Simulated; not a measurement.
# SrCrO2, PBE: a self-consistent calculation at fixed positions

Program: an electronic-structure code (development build), plane waves with its own PAW datasets. The cell is a known structure type with other elements put in, at an estimated volume. It was generated, and needn't be a real material.

## Input

Lengths are in Å, energies in eV and positions fractional. Keys for the starting density, mixing and convergence are left out.

```yaml
crystal:
  lattice:
    - [1.52304406, 2.63798849, 0.0]
    - [-1.52304406, 2.63798849, 0.0]
    - [0.0, -1.75865865, 5.62201759]
  atoms:
    - { symbol: Sr, position: [0.0, 0.0, 0.0] }
    - { symbol: Cr, position: [0.5, 0.5, 0.5], spin: 3, spin_axis: [1.0, 0.0, 0.0] }
    - { symbol: O, position: [0.228, 0.228, 0.684] }
    - { symbol: O, position: [0.772, 0.772, 0.316] }
kpoints:
  mp_grid: { grid: [7, 7, 3], shift: [0.5, 0.5, 0.5] }
magnetization:
  noncollinear: true
  spin_orbit: false
  spin_spiral: { q: [0.0, 0.0, 0.0] }
scf:
  occupations: { method: fermi_dirac }
hamiltonian:
  pseudopotentials: { kind: paw }
  xc: pbe
basis:
  ecutwfc: 420
```

## Result

- Free energy: -8058.6006 eV per cell, -2014.6502 eV per atom (its zero depends on the PAW datasets)
- Energy extrapolated to zero smearing: -8058.5798 eV per cell
- Valence electrons: 36
- k-points at the start of the run: 44
- Spin: spinor wavefunctions

Electrons near each atom are the smooth valence density's integral over a sphere (radii in Å: Sr 1.40, Cr 1.40, O 0.95). The spheres may overlap, only waves up to 11 Å⁻¹ are summed, and the values aren't ionic charges. The spin moments are the program's own, under a smooth weight round each atom that overlaps its neighbours', so an atom can show some of a neighbour's spin and they needn't add up to the total. Each is in the spiral's frame at its atom.

| Atom | Electrons | Spin moment (x, y, z), μB |
|---|---|---|
| Sr 1 | 8.45 | -0.12, 0.00, 0.00 |
| Cr 2 | 13.95 | 2.13, 0.00, 0.00 |
| O 3 | 5.75 | 0.25, 0.00, 0.00 |
| O 4 | 5.75 | 0.25, 0.00, 0.00 |

Long-wave Fourier components of the smooth valence density, as its integral over the cell times exp(-iG·r), in electrons:

| h k l | d, Å | Re | Im |
|---|---|---|---|
| 0 0 1 | 5.622 | -8.96 | 0.00 |
| 0 0 2 | 2.811 | 7.38 | 0.00 |
| 0 1 0 | 2.606 | -3.56 | 0.00 |
| 1 0 0 | 2.606 | -3.56 | 0.00 |
| 1 1 -1 | 2.606 | -3.56 | 0.00 |
| 0 1 -1 | 2.518 | 4.34 | 0.00 |
| 1 1 0 | 2.518 | 4.33 | 0.00 |
| 1 0 -1 | 2.518 | 4.34 | 0.00 |
| 1 1 -2 | 2.236 | 16.3 | 0.00 |
| 0 1 1 | 2.236 | 16.3 | 0.00 |
| 1 0 1 | 2.236 | 16.3 | 0.00 |
| 0 1 -2 | 2.078 | -0.38 | 0.00 |
| 1 1 1 | 2.078 | -0.39 | 0.00 |
| 1 0 -2 | 2.078 | -0.38 | 0.00 |

This state isn't known to be the ground state.
